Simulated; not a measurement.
# Bi2Cd2I2Se4, r2SCAN: a self-consistent calculation at fixed positions

Program: an electronic-structure code (development build), plane waves with its own PAW datasets. The cell is a slab in vacuum. It was generated, and needn't be a real material.

## Input

Lengths are in Å, energies in eV and positions fractional. Keys for the starting density, mixing and convergence are left out.

```yaml
crystal:
  lattice:
    - [9.83104, 0.0, 0.0]
    - [-0.000358, -6.850559, 0.0]
    - [0.0, 0.0, 12.10513]
  atoms:
    - { symbol: Bi, position: [0.331336, 0.426068, 0.243543] }
    - { symbol: Bi, position: [0.691833, 0.390442, 0.071834] }
    - { symbol: Cd, position: [0.50792, 0.897323, 0.171782] }
    - { symbol: Cd, position: [0.999993, 0.896778, 0.157707] }
    - { symbol: I, position: [0.936358, 0.558227, 0.277368] }
    - { symbol: I, position: [0.08285, 0.258667, 0.047891] }
    - { symbol: Se, position: [0.273372, 0.753131, 0.133208] }
    - { symbol: Se, position: [0.743562, 0.049053, 0.185518] }
    - { symbol: Se, position: [0.567587, 0.55768, 0.2809] }
    - { symbol: Se, position: [0.45676, 0.252039, 0.045881] }
kpoints:
  mp_grid: { grid: [2, 3, 1], shift: [0.5, 0.0, 0.0] }
magnetization:
  spin_polarized: false
scf:
  occupations: { method: fermi_dirac, width: 0.0227 }
  lower_state_search: "off"
hamiltonian:
  pseudopotentials: { kind: paw }
  xc: r2scan
basis:
  ecutwfc: 500
```

## Result

- Free energy: -78329.3239 eV per cell, -7832.9324 eV per atom (its zero depends on the PAW datasets)
- Energy extrapolated to zero smearing: -78329.3239 eV per cell
- Valence electrons: 168
- k-points at the start of the run: 3
- Spin: not polarised

Electrons near each atom are the smooth valence density's integral over a sphere (radii in Å: Bi 1.40, Cd 1.40, I 1.40, Se 1.40). The spheres may overlap, only waves up to 11 Å⁻¹ are summed, and the values aren't ionic charges.

| Atom | Electrons |
|---|---|
| Bi 1 | 12.74 |
| Bi 2 | 12.70 |
| Cd 3 | 18.72 |
| Cd 4 | 18.55 |
| I 5 | 15.09 |
| I 6 | 15.08 |
| Se 7 | 15.01 |
| Se 8 | 14.99 |
| Se 9 | 15.03 |
| Se 10 | 15.03 |

Long-wave Fourier components of the smooth valence density, as its integral over the cell times exp(-iG·r), in electrons:

| h k l | d, Å | Re | Im |
|---|---|---|---|
| 0 0 1 | 12.105 | 74.5 | -120 |
| 1 0 0 | 9.831 | -14.5 | 2.39 |
| 1 0 1 | 7.631 | 0.60 | 4.16 |
| 1 0 -1 | 7.631 | -11.8 | -17.6 |
| 0 1 0 | 6.851 | -7.00 | -0.98 |
| 0 0 2 | 6.053 | -36.0 | -72.4 |
| 0 1 1 | 5.962 | 33.0 | -13.2 |
| 0 1 -1 | 5.962 | -2.80 | -23.3 |
| 1 -1 0 | 5.621 | 1.85 | -0.36 |
| 1 1 0 | 5.620 | 12.3 | 9.19 |
| 1 0 2 | 5.154 | -0.50 | -6.44 |
| 1 0 -2 | 5.154 | 9.90 | -15.9 |
| 1 -1 1 | 5.098 | 1.60 | -2.23 |
| 1 -1 -1 | 5.098 | -9.41 | -2.89 |

This state isn't known to be the ground state.
